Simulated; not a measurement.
# V3Gd3Pt3, PBE: a self-consistent calculation at fixed positions

Program: an electronic-structure code (development build), plane waves with its own PAW datasets. The cell is a known structure type with other elements put in, at an estimated volume. It was generated, and needn't be a real material.

## Input

Lengths are in Å, energies in eV and positions fractional. Keys for the starting density, mixing and convergence are left out.

```yaml
crystal:
  lattice:
    - [7.31273285, 0.0, 0.0]
    - [-3.65636693, 6.33301564, 0.0]
    - [0.0, 0.0, 4.05291942]
  atoms:
    - { symbol: V, position: [0.7553, 0.0, 0.5] }
    - { symbol: V, position: [0.2447, 0.2447, 0.5] }
    - { symbol: V, position: [0.0, 0.7553, 0.5] }
    - { symbol: Gd, position: [0.41136, 0.0, 0.0] }
    - { symbol: Gd, position: [0.58864, 0.58864, 0.0] }
    - { symbol: Gd, position: [0.0, 0.41136, 0.0] }
    - { symbol: Pt, position: [0.0, 0.0, 0.0] }
    - { symbol: Pt, position: [0.3333, 0.6667, 0.5] }
    - { symbol: Pt, position: [0.6667, 0.3333, 0.5] }
kpoints:
  mp_grid: { grid: [3, 3, 5], shift: [0.0, 0.0, 0.5] }
magnetization:
  spin_polarized: true
scf:
  occupations: { method: gaussian, width: 0.1466 }
hamiltonian:
  pseudopotentials: { kind: paw }
  xc: pbe
basis:
  ecutwfc: 420
```

## Result

- Free energy: -74307.1104 eV per cell, -8256.3456 eV per atom (its zero depends on the PAW datasets)
- Energy extrapolated to zero smearing: -74307.0513 eV per cell
- Valence electrons: 147
- k-points at the start of the run: 23 (the crystal's symmetry wasn't imposed)
- Spin: collinear
- Total spin moment of the cell: about 18.7 μB

Electrons near each atom are the smooth valence density's integral over a sphere (radii in Å: V 1.40, Gd 1.40, Pt 1.40). The spheres may overlap, only waves up to 11 Å⁻¹ are summed, and the values aren't ionic charges. The spin moments are the program's own, from other spheres that don't overlap.

| Atom | Electrons | Spin moment, μB |
|---|---|---|
| V 1 | 11.98 | -2.10 |
| V 2 | 11.98 | -2.10 |
| V 3 | 11.99 | 2.11 |
| Gd 4 | 15.77 | 6.93 |
| Gd 5 | 15.77 | 6.93 |
| Gd 6 | 15.78 | 6.96 |
| Pt 7 | 17.11 | -0.04 |
| Pt 8 | 17.05 | -0.01 |
| Pt 9 | 17.05 | -0.01 |

Long-wave Fourier components of the smooth valence density, as its integral over the cell times exp(-iG·r), in electrons:

| h k l | d, Å | Re | Im |
|---|---|---|---|
| 0 1 0 | 6.333 | 1.54 | -0.01 |
| 1 -1 0 | 6.333 | 1.53 | 0.01 |
| 1 0 0 | 6.333 | 1.53 | 0.00 |
| 0 0 1 | 4.053 | -4.90 | 0.00 |
| 1 -2 0 | 3.656 | 14.2 | -5.47 |
| 1 1 0 | 3.656 | 14.1 | -5.48 |
| 2 -1 0 | 3.656 | 14.1 | 5.48 |
| 0 1 1 | 3.414 | 6.54 | -0.03 |
| 0 1 -1 | 3.414 | 6.54 | -0.03 |
| 1 -1 1 | 3.414 | 6.55 | 0.03 |
| 1 -1 -1 | 3.414 | 6.55 | 0.03 |
| 1 0 1 | 3.414 | 6.52 | 0.00 |
| 1 0 -1 | 3.414 | 6.52 | 0.00 |
| 0 2 0 | 3.167 | 11.9 | -0.01 |

A later search on this cell and these settings reached a state 4.9 meV per atom lower, so the state above isn't the ground state.
